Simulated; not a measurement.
# CdBa2, r2SCAN: a self-consistent calculation at fixed positions

Program: an electronic-structure code (development build), plane waves with its own PAW datasets. The cell is disordered. It was generated, and needn't be a real material.

## Input

Lengths are in Å, energies in eV and positions fractional. Keys for the starting density, mixing and convergence are left out.

```yaml
crystal:
  lattice:
    - [5.010061, 0.268859, -0.556206]
    - [-0.576104, 4.727717, -0.530284]
    - [0.236512, -0.188065, 6.507579]
  atoms:
    - { symbol: Cd, position: [0.638833, 0.482896, 0.084892] }
    - { symbol: Ba, position: [0.037098, 0.558022, 0.678386] }
    - { symbol: Ba, position: [0.17917, 0.994605, 0.225829] }
kpoints:
  mp_grid: { grid: [4, 4, 3], shift: [0.0, 0.5, 0.5] }
magnetization:
  spin_polarized: false
scf:
  occupations: { method: fermi_dirac }
  lower_state_search: "off"
hamiltonian:
  pseudopotentials: { kind: paw }
  xc: r2scan
basis:
  ecutwfc: 500
```

## Result

- Free energy: -20197.0747 eV per cell, -6732.3582 eV per atom (its zero depends on the PAW datasets)
- Energy extrapolated to zero smearing: -20197.0151 eV per cell
- Valence electrons: 40
- k-points at the start of the run: 24
- Spin: not polarised

Electrons near each atom are the smooth valence density's integral over a sphere (radii in Å: Cd 1.40, Ba 1.40). The spheres may overlap, only waves up to 11 Å⁻¹ are summed, and the values aren't ionic charges.

| Atom | Electrons |
|---|---|
| Cd 1 | 18.70 |
| Ba 2 | 7.33 |
| Ba 3 | 7.35 |

Long-wave Fourier components of the smooth valence density, as its integral over the cell times exp(-iG·r), in electrons:

| h k l | d, Å | Re | Im |
|---|---|---|---|
| 0 0 1 | 6.424 | 13.6 | -9.93 |
| 1 0 0 | 5.022 | -2.17 | 5.97 |
| 0 1 0 | 4.732 | -16.3 | 0.52 |
| 1 0 -1 | 4.130 | -13.3 | 2.76 |
| 0 1 -1 | 4.112 | -8.43 | -0.85 |
| 1 0 1 | 3.804 | -7.55 | 17.1 |
| 0 1 1 | 3.566 | -12.4 | -2.43 |
| 1 -1 0 | 3.564 | 5.64 | -16.9 |
| 1 1 0 | 3.336 | 8.76 | -11.2 |
| 0 0 2 | 3.212 | 0.75 | -16.3 |
| 1 -1 1 | 3.187 | -0.32 | -19.0 |
| 1 1 -1 | 3.176 | 20.3 | -0.09 |
| 1 -1 -1 | 3.050 | 16.7 | -1.55 |
| 0 1 -2 | 2.862 | -7.15 | -14.1 |

This state isn't known to be the ground state.
